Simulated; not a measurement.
# Fe3Pd, PBE: a self-consistent calculation at fixed positions

Program: an electronic-structure code (development build), plane waves with its own PAW datasets. The cell is strained, with displaced atoms. It was generated, and needn't be a real material.

## Input

Lengths are in Å, energies in eV and positions fractional. Keys for the starting density, mixing and convergence are left out.

```yaml
crystal:
  lattice:
    - [3.859756, -0.019398, -0.026869]
    - [-0.019398, 3.872158, 0.020847]
    - [-0.026869, 0.020847, 3.735594]
  atoms:
    - { symbol: Fe, position: [0.000312, 0.474141, 0.483262] }
    - { symbol: Fe, position: [0.520037, 0.009124, 0.514101] }
    - { symbol: Fe, position: [0.512296, 0.509556, 0.958997] }
    - { symbol: Pd, position: [0.016797, 0.010194, 0.988562] }
kpoints:
  mp_grid: { grid: [5, 5, 5], shift: [0.0, 0.0, 0.0] }
magnetization:
  spin_polarized: false
scf:
  occupations: { method: fermi_dirac }
  lower_state_search: "off"
hamiltonian:
  pseudopotentials: { kind: paw }
  xc: pbe
basis:
  ecutwfc: 420
```

## Result

- Free energy: -20411.9992 eV per cell, -5102.9998 eV per atom (its zero depends on the PAW datasets)
- Energy extrapolated to zero smearing: -20411.8260 eV per cell
- Valence electrons: 66
- k-points at the start of the run: 63
- Spin: not polarised

Electrons near each atom are the smooth valence density's integral over a sphere (radii in Å: Fe 1.40, Pd 1.40). The spheres may overlap, only waves up to 11 Å⁻¹ are summed, and the values aren't ionic charges.

| Atom | Electrons |
|---|---|
| Fe 1 | 15.57 |
| Fe 2 | 15.57 |
| Fe 3 | 15.55 |
| Pd 4 | 17.38 |

Long-wave Fourier components of the smooth valence density, as the integral over the cell of the density times exp(-iG·r), in electrons:

| h k l | d, Å | Re | Im |
|---|---|---|---|
| 0 1 0 | 3.872 | 0.92 | -2.94 |
| 1 0 0 | 3.859 | 0.84 | 1.16 |
| 0 0 1 | 3.735 | 0.36 | 4.02 |
| 1 -1 0 | 2.747 | 0.12 | 1.88 |
| 1 1 0 | 2.720 | -0.01 | -3.04 |
| 1 0 -1 | 2.703 | 0.39 | 2.40 |
| 0 1 1 | 2.703 | -0.15 | 2.37 |
| 0 1 -1 | 2.674 | 0.30 | 2.19 |
| 1 0 1 | 2.665 | -0.15 | -5.63 |
| 1 -1 -1 | 2.232 | 35.5 | -5.74 |
| 1 1 -1 | 2.201 | 34.7 | -5.87 |
| 1 1 1 | 2.196 | 34.9 | 0.22 |
| 1 -1 1 | 2.195 | 35.2 | 0.45 |
| 0 2 0 | 1.936 | 30.7 | -0.20 |

This state isn't known to be the ground state. Spin polarisation was switched off, and a magnetic state may lie much lower.
